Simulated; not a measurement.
# C2Se2O4Hg2, r2SCAN: a self-consistent calculation at fixed positions

Program: an electronic-structure code (development build), plane waves with its own PAW datasets. The cell is a known structure type with other elements put in, at an estimated volume, with no exact symmetry. It was generated, and needn't be a real material.

## Input

Lengths are in Å, energies in eV and positions fractional. Keys for the starting density, mixing and convergence are left out.

```yaml
crystal:
  lattice:
    - [2.92336362, 2.84426421, -0.07256625]
    - [2.88242096, -2.80283533, 0.09001968]
    - [0.81198048, 0.26578716, -8.94011669]
  atoms:
    - { symbol: C, position: [0.647166, 0.374485, 0.504089] }
    - { symbol: C, position: [0.341168, 0.613259, 0.493304] }
    - { symbol: Se, position: [0.282735, 0.276373, 0.865759] }
    - { symbol: Se, position: [0.698513, 0.709604, 0.119844] }
    - { symbol: O, position: [0.786841, 0.364994, 0.619251] }
    - { symbol: O, position: [0.69557, 0.243409, 0.387808] }
    - { symbol: O, position: [0.249129, 0.658443, 0.380349] }
    - { symbol: O, position: [0.341373, 0.764946, 0.62597] }
    - { symbol: Hg, position: [0.760287, 0.75384, 0.768225] }
    - { symbol: Hg, position: [0.222519, 0.270466, 0.215595] }
kpoints:
  mp_grid: { grid: [5, 5, 2], shift: [0.5, 0.5, 0.5] }
magnetization:
  spin_polarized: false
scf:
  occupations: { method: fermi_dirac }
  lower_state_search: "off"
hamiltonian:
  pseudopotentials: { kind: paw }
  xc: r2scan
basis:
  ecutwfc: 500
```

## Result

- Free energy: -41380.4811 eV per cell, -4138.0481 eV per atom (its zero depends on the PAW datasets)
- Energy extrapolated to zero smearing: -41380.3800 eV per cell
- Valence electrons: 104
- k-points at the start of the run: 25
- Spin: not polarised

Electrons near each atom are the smooth valence density's integral over a sphere (radii in Å: C 1.06, Se 1.40, O 0.95, Hg 1.40). The spheres may overlap, only waves up to 11 Å⁻¹ are summed, and the values aren't ionic charges.

| Atom | Electrons |
|---|---|
| C 1 | 6.10 |
| C 2 | 5.89 |
| Se 3 | 14.72 |
| Se 4 | 14.77 |
| O 5 | 6.08 |
| O 6 | 6.11 |
| O 7 | 6.21 |
| O 8 | 5.87 |
| Hg 9 | 18.53 |
| Hg 10 | 18.45 |

Long-wave Fourier components of the smooth valence density, as its integral over the cell times exp(-iG·r), in electrons:

| h k l | d, Å | Re | Im |
|---|---|---|---|
| 0 0 1 | 8.931 | 3.07 | 1.59 |
| 0 0 2 | 4.466 | -23.1 | -3.12 |
| 1 0 0 | 4.056 | -9.50 | 0.09 |
| 0 1 0 | 4.019 | -16.2 | 0.13 |
| 1 0 1 | 3.845 | -11.0 | -2.11 |
| 0 1 1 | 3.692 | -8.82 | 1.97 |
| 0 1 -1 | 3.639 | 16.0 | -3.18 |
| 1 0 -1 | 3.558 | 13.1 | -0.57 |
| 1 0 2 | 3.169 | 8.63 | 2.03 |
| 0 1 2 | 3.016 | 12.3 | 2.02 |
| 0 0 3 | 2.977 | -20.5 | -4.69 |
| 0 1 -2 | 2.959 | -16.7 | -1.81 |
| 1 1 0 | 2.892 | -25.2 | -3.30 |
| 1 0 -2 | 2.860 | -18.5 | 1.09 |

This state isn't known to be the ground state.
